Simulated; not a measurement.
# Bi4Th2, PBE: a self-consistent calculation at fixed positions

Program: an electronic-structure code (development build), plane waves with its own PAW datasets. The cell matches entry 9008341 of the Crystallography Open Database, at 1.012 times its volume per atom.

## Input

Lengths are in Å, energies in eV and positions fractional. Keys for the starting density, mixing and convergence are left out.

```yaml
crystal:
  lattice:
    - [4.509904, 0.0, 0.0]
    - [0.0, 4.509904, 0.0]
    - [0.0, 0.0, 9.335059]
  atoms:
    - { symbol: Bi, position: [0.0, 0.0, 0.0] }
    - { symbol: Bi, position: [0.5, 0.5, 0.0] }
    - { symbol: Bi, position: [0.5, 0.0, 0.63] }
    - { symbol: Bi, position: [0.0, 0.5, 0.37] }
    - { symbol: Th, position: [0.5, 0.0, 0.28] }
    - { symbol: Th, position: [0.0, 0.5, 0.72] }
kpoints:
  mp_grid: { grid: [4, 4, 2], shift: [0.0, 0.0, 0.5] }
magnetization:
  spin_polarized: false
scf:
  occupations: { method: fermi_dirac }
  lower_state_search: "off"
hamiltonian:
  pseudopotentials: { kind: paw }
  xc: pbe
basis:
  ecutwfc: 420
```

## Result

- Free energy: -76056.7550 eV per cell, -12676.1258 eV per atom (its zero depends on the PAW datasets)
- Energy extrapolated to zero smearing: -76056.6952 eV per cell
- Valence electrons: 84
- k-points at the start of the run: 6
- Spin: not polarised

Electrons near each atom are the smooth valence density's integral over a sphere (radii in Å: Bi 1.40, Th 1.40). The spheres may overlap, only waves up to 11 Å⁻¹ are summed, and the values aren't ionic charges.

| Atom | Electrons |
|---|---|
| Bi 1 | 12.92 |
| Bi 2 | 12.92 |
| Bi 3 | 13.01 |
| Bi 4 | 13.01 |
| Th 5 | 8.50 |
| Th 6 | 8.50 |

Long-wave Fourier components of the smooth valence density, as its integral over the cell times exp(-iG·r), in electrons:

| h k l | d, Å | Re | Im |
|---|---|---|---|
| 0 0 1 | 9.335 | 4.76 | 0.00 |
| 0 0 2 | 4.668 | 7.64 | 0.00 |
| 0 1 1 | 4.061 | 0.00 | 3.09 |
| 0 1 -1 | 4.061 | 0.00 | -3.09 |
| 1 0 1 | 4.061 | 0.00 | -3.09 |
| 1 0 -1 | 4.061 | 0.00 | 3.09 |
| 0 1 2 | 3.243 | 0.00 | -14.0 |
| 0 1 -2 | 3.243 | 0.00 | 14.0 |
| 1 0 2 | 3.243 | 0.00 | 14.0 |
| 1 0 -2 | 3.243 | 0.00 | -14.0 |
| 1 1 0 | 3.189 | -8.45 | 0.00 |
| 1 -1 0 | 3.189 | -8.45 | 0.00 |
| 0 0 3 | 3.112 | 33.3 | 0.00 |
| 1 1 1 | 3.018 | 28.2 | 0.00 |

This state isn't known to be the ground state.
